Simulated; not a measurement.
# S3SeTl3Ta, PBE with spin-orbit coupling: a self-consistent calculation at fixed positions

Program: an electronic-structure code (development build), plane waves with its own PAW datasets. The cell is a crystal's, with a point defect. It was generated, and needn't be a real material.

## Input

Lengths are in Å, energies in eV and positions fractional. Keys for the starting density, mixing and convergence are left out.

```yaml
crystal:
  lattice:
    - [-3.825273, 3.901586, 3.811991]
    - [3.839732, -3.747456, 3.67232]
    - [4.01045, 3.932634, -3.657861]
  atoms:
    - { symbol: S, position: [0.367099, 0.375461, 0.353324] }
    - { symbol: S, position: [0.646267, 0.993794, 0.003841] }
    - { symbol: S, position: [0.99038, 0.984611, 0.632339] }
    - { symbol: Se, position: [0.999725, 0.645467, 0.000335] }
    - { symbol: Tl, position: [0.996092, 0.4938, 0.506854] }
    - { symbol: Tl, position: [0.495586, 0.999237, 0.511575] }
    - { symbol: Tl, position: [0.496669, 0.505453, 0.010107] }
    - { symbol: Ta, position: [0.003995, 0.018049, 0.993219] }
kpoints:
  mp_grid: { grid: [3, 4, 3], shift: [0.5, 0.5, 0.0] }
magnetization:
  noncollinear: true
  spin_orbit: true
scf:
  occupations: { method: fermi_dirac, width: 0.0239 }
hamiltonian:
  pseudopotentials: { kind: paw_fr }
  xc: pbe
basis:
  ecutwfc: 420
```

## Result

- Free energy: -52574.6030 eV per cell, -6571.8254 eV per atom (its zero depends on the PAW datasets)
- Energy extrapolated to zero smearing: -52574.6030 eV per cell
- Valence electrons: 86
- k-points at the start of the run: 18
- Spin: spinor wavefunctions, with every site's spin moment under 0.01 μB

Electrons near each atom are the smooth valence density's integral over a sphere (radii in Å: S 1.32, Se 1.40, Tl 1.40, Ta 1.40). The spheres may overlap, only waves up to 11 Å⁻¹ are summed, and the values aren't ionic charges.

| Atom | Electrons |
|---|---|
| S 1 | 5.22 |
| S 2 | 5.28 |
| S 3 | 5.30 |
| Se 4 | 15.03 |
| Tl 5 | 11.16 |
| Tl 6 | 11.14 |
| Tl 7 | 11.19 |
| Ta 8 | 11.18 |

Long-wave Fourier components of the smooth valence density, as its integral over the cell times exp(-iG·r), in electrons:

| h k l | d, Å | Re | Im |
|---|---|---|---|
| 0 0 1 | 5.674 | 12.7 | 0.57 |
| 1 0 0 | 5.518 | 12.5 | 0.06 |
| 0 1 0 | 5.420 | -2.81 | 7.30 |
| 1 -1 0 | 5.413 | -2.06 | -5.84 |
| 1 0 -1 | 5.407 | 12.6 | -1.54 |
| 0 1 -1 | 5.301 | -2.38 | 5.18 |
| 1 -1 -1 | 3.922 | 19.4 | -4.38 |
| 1 -1 1 | 3.911 | 20.0 | -7.00 |
| 1 1 -1 | 3.740 | 18.5 | 7.96 |
| 1 0 1 | 3.269 | 6.48 | 7.86 |
| 0 1 1 | 3.251 | -7.05 | 14.9 |
| 1 0 -2 | 3.199 | 7.03 | 5.46 |
| 0 1 -2 | 3.174 | -6.61 | 12.7 |
| 1 1 0 | 3.168 | -6.51 | 12.8 |

This state isn't known to be the ground state.
